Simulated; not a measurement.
# ErBRh2Ir, r2SCAN: a self-consistent calculation at fixed positions

Program: an electronic-structure code (development build), plane waves with its own PAW datasets. The cell is a crystal's, with a point defect. It was generated, and needn't be a real material.

## Input

Lengths are in Å, energies in eV and positions fractional. Keys for the starting density, mixing and convergence are left out.

```yaml
crystal:
  lattice:
    - [3.938589, -0.136501, 0.048126]
    - [-0.136501, 4.206217, -0.155751]
    - [0.048126, -0.155751, 4.003111]
  atoms:
    - { symbol: Er, position: [0.994612, 0.994188, 0.019133] }
    - { symbol: B, position: [0.503792, 0.490364, 0.541197] }
    - { symbol: Rh, position: [0.990014, 0.491015, 0.539382] }
    - { symbol: Rh, position: [0.484333, 0.979138, 0.497345] }
    - { symbol: Ir, position: [0.501269, 0.493803, 0.007432] }
kpoints:
  mp_grid: { grid: [5, 4, 5], shift: [0.0, 0.0, 0.5] }
magnetization:
  spin_polarized: false
scf:
  occupations: { method: fermi_dirac }
  lower_state_search: standard
hamiltonian:
  pseudopotentials: { kind: paw }
  xc: r2scan
basis:
  ecutwfc: 500
```

## Result

- Free energy: -37034.6945 eV per cell, -7406.9389 eV per atom (its zero depends on the PAW datasets)
- Energy extrapolated to zero smearing: -37034.4779 eV per cell
- Valence electrons: 76
- k-points at the start of the run: 51
- Spin: not polarised

Electrons near each atom are the smooth valence density's integral over a sphere (radii in Å: Er 1.40, B 1.15, Rh 1.40, Ir 1.40). The spheres may overlap, only waves up to 11 Å⁻¹ are summed, and the values aren't ionic charges.

| Atom | Electrons |
|---|---|
| Er 1 | 20.30 |
| B 2 | 4.08 |
| Rh 3 | 16.88 |
| Rh 4 | 16.67 |
| Ir 5 | 16.54 |

Long-wave Fourier components of the smooth valence density, as its integral over the cell times exp(-iG·r), in electrons:

| h k l | d, Å | Re | Im |
|---|---|---|---|
| 0 1 0 | 4.190 | 2.44 | 1.01 |
| 0 0 1 | 3.994 | 1.93 | 0.85 |
| 1 0 0 | 3.931 | 2.68 | 0.27 |
| 0 1 -1 | 3.005 | 5.25 | 3.88 |
| 1 -1 0 | 2.966 | 4.35 | -0.35 |
| 1 0 1 | 2.831 | 5.80 | 1.96 |
| 0 1 1 | 2.789 | 5.57 | -4.77 |
| 1 1 0 | 2.777 | 4.39 | -2.20 |
| 1 0 -1 | 2.773 | 5.99 | -0.18 |
| 1 -1 1 | 2.463 | 36.8 | -4.14 |
| 1 1 -1 | 2.319 | 33.7 | 7.21 |
| 1 -1 -1 | 2.307 | 34.1 | 2.83 |
| 1 1 1 | 2.244 | 33.0 | 0.47 |
| 0 2 0 | 2.095 | 31.5 | 4.01 |

This state isn't known to be the ground state.
